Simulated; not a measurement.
# S5Ge2Eu2, PBE: a self-consistent calculation at fixed positions

Program: an electronic-structure code (development build), plane waves with its own PAW datasets. The cell is a crystal's, with a point defect. It was generated, and needn't be a real material.

## Input

Lengths are in Å, energies in eV and positions fractional. Keys for the starting density, mixing and convergence are left out.

```yaml
crystal:
  lattice:
    - [6.506739, -0.021727, 0.029789]
    - [-3.193497, 5.728069, -0.151223]
    - [-1.967488, -2.204054, 6.698841]
  atoms:
    - { symbol: S, position: [0.914601, 0.665559, 0.808026] }
    - { symbol: S, position: [0.274814, 0.243586, 0.730897] }
    - { symbol: S, position: [0.702246, 0.744662, 0.260751] }
    - { symbol: S, position: [0.502127, 0.136862, 0.277998] }
    - { symbol: S, position: [0.496341, 0.84884, 0.71864] }
    - { symbol: Ge, position: [0.464592, 0.436902, 0.332745] }
    - { symbol: Ge, position: [0.544356, 0.55744, 0.671034] }
    - { symbol: Eu, position: [0.878222, 0.245417, 0.658462] }
    - { symbol: Eu, position: [0.117433, 0.751869, 0.333334] }
kpoints:
  mp_grid: { grid: [4, 4, 3], shift: [0.0, 0.5, 0.0] }
magnetization:
  spin_polarized: false
scf:
  occupations: { method: fermi_dirac }
  lower_state_search: "off"
hamiltonian:
  pseudopotentials: { kind: paw }
  xc: pbe
total_charge: -1
basis:
  ecutwfc: 420
```

## Result

- Free energy: -30619.5487 eV per cell, -3402.1721 eV per atom (its zero depends on the PAW datasets)
- Energy extrapolated to zero smearing: -30618.6487 eV per cell
- Valence electrons: 93
- k-points at the start of the run: 24
- Spin: not polarised

Electrons near each atom are the smooth valence density's integral over a sphere (radii in Å: S 1.32, Ge 1.40, Eu 1.40). The spheres may overlap, only waves up to 11 Å⁻¹ are summed, and the values aren't ionic charges.

| Atom | Electrons |
|---|---|
| S 1 | 5.59 |
| S 2 | 5.52 |
| S 3 | 5.53 |
| S 4 | 5.54 |
| S 5 | 5.55 |
| Ge 6 | 13.58 |
| Ge 7 | 13.95 |
| Eu 8 | 14.89 |
| Eu 9 | 14.81 |

Long-wave Fourier components of the smooth valence density, as its integral over the cell times exp(-iG·r), in electrons:

| h k l | d, Å | Re | Im |
|---|---|---|---|
| 0 0 1 | 6.653 | -28.7 | 4.49 |
| 1 -1 0 | 5.623 | 9.24 | -5.44 |
| 0 1 0 | 5.387 | -18.5 | 3.90 |
| 1 0 -1 | 5.220 | 18.4 | -3.73 |
| 1 0 0 | 5.216 | -11.1 | 3.04 |
| 0 1 -1 | 5.108 | -4.78 | 4.66 |
| 1 -1 -1 | 4.459 | 16.9 | -2.04 |
| 1 -1 1 | 4.147 | -20.4 | -0.83 |
| 0 1 1 | 3.633 | 19.0 | 0.19 |
| 1 0 -2 | 3.496 | -6.64 | -2.37 |
| 1 0 1 | 3.492 | -8.38 | 2.97 |
| 0 1 -2 | 3.383 | 21.2 | -1.71 |
| 0 0 2 | 3.326 | -34.4 | 1.37 |
| 1 1 -1 | 3.297 | -40.7 | 3.11 |

This state isn't known to be the ground state.
